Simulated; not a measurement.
# Si4N6Na2, r2SCAN: a self-consistent calculation at fixed positions

Program: an electronic-structure code (development build), plane waves with its own PAW datasets. The cell is strained, with displaced atoms. It was generated, and needn't be a real material.

## Input

Lengths are in Å, energies in eV and positions fractional. Keys for the starting density, mixing and convergence are left out.

```yaml
crystal:
  lattice:
    - [4.752583, 2.760209, 0.016054]
    - [4.735118, -2.730155, 0.021287]
    - [-0.019239, 0.004639, -4.870263]
  atoms:
    - { symbol: Si, position: [0.020094, 0.311268, 0.99135] }
    - { symbol: Si, position: [0.948849, 0.690747, 0.514065] }
    - { symbol: Si, position: [0.685785, 0.972178, 0.997548] }
    - { symbol: Si, position: [0.346258, 0.995176, 0.50142] }
    - { symbol: "N", position: [0.081559, 0.369255, 0.60678] }
    - { symbol: "N", position: [0.92494, 0.627658, 0.131508] }
    - { symbol: "N", position: [0.63718, 0.901743, 0.657017] }
    - { symbol: "N", position: [0.369801, 0.080076, 0.124923] }
    - { symbol: "N", position: [0.191787, 0.813937, 0.521544] }
    - { symbol: "N", position: [0.800864, 0.196137, 0.99896] }
    - { symbol: Na, position: [0.331078, 0.667222, 0.026673] }
    - { symbol: Na, position: [0.665494, 0.333516, 0.506982] }
kpoints:
  mp_grid: { grid: [4, 4, 4], shift: [0.0, 0.5, 0.5] }
magnetization:
  spin_polarized: false
scf:
  occupations: { method: gaussian, width: 0.2073 }
  lower_state_search: "off"
hamiltonian:
  pseudopotentials: { kind: paw }
  xc: r2scan
basis:
  ecutwfc: 500
```

## Result

- Free energy: -7854.3102 eV per cell, -654.5259 eV per atom (its zero depends on the PAW datasets)
- Energy extrapolated to zero smearing: -7854.3102 eV per cell
- Valence electrons: 64
- k-points at the start of the run: 32
- Spin: not polarised

Electrons near each atom are the smooth valence density's integral over a sphere (radii in Å: Si 1.40, N 1.02, Na 1.40). The spheres may overlap, only waves up to 11 Å⁻¹ are summed, and the values aren't ionic charges.

| Atom | Electrons |
|---|---|
| Si 1 | 5.58 |
| Si 2 | 5.89 |
| Si 3 | 6.09 |
| Si 4 | 5.83 |
| N 5 | 5.29 |
| N 6 | 5.30 |
| N 7 | 5.55 |
| N 8 | 5.31 |
| N 9 | 5.25 |
| N 10 | 5.35 |
| Na 11 | 8.45 |
| Na 12 | 8.41 |

Long-wave Fourier components of the smooth valence density, as the integral over the cell of the density times exp(-iG·r), in electrons:

| h k l | d, Å | Re | Im |
|---|---|---|---|
| 0 0 1 | 4.870 | 0.19 | 0.12 |
| 1 0 0 | 4.765 | -0.51 | 0.52 |
| 1 1 0 | 4.744 | 2.67 | -0.41 |
| 0 1 0 | 4.739 | -0.35 | 0.73 |
| 1 1 -1 | 3.412 | -0.01 | 1.31 |
| 1 0 -1 | 3.410 | 2.34 | -4.00 |
| 0 1 -1 | 3.406 | -0.66 | 2.96 |
| 1 0 1 | 3.402 | -3.42 | -3.80 |
| 0 1 1 | 3.387 | 2.18 | 5.33 |
| 1 1 1 | 3.385 | 0.05 | 0.18 |
| 2 1 0 | 2.748 | -9.45 | -0.06 |
| 1 -1 0 | 2.745 | -15.4 | -0.04 |
| 1 2 0 | 2.733 | -8.78 | -0.98 |
| 0 0 2 | 2.435 | 18.6 | -14.9 |

This state isn't known to be the ground state.
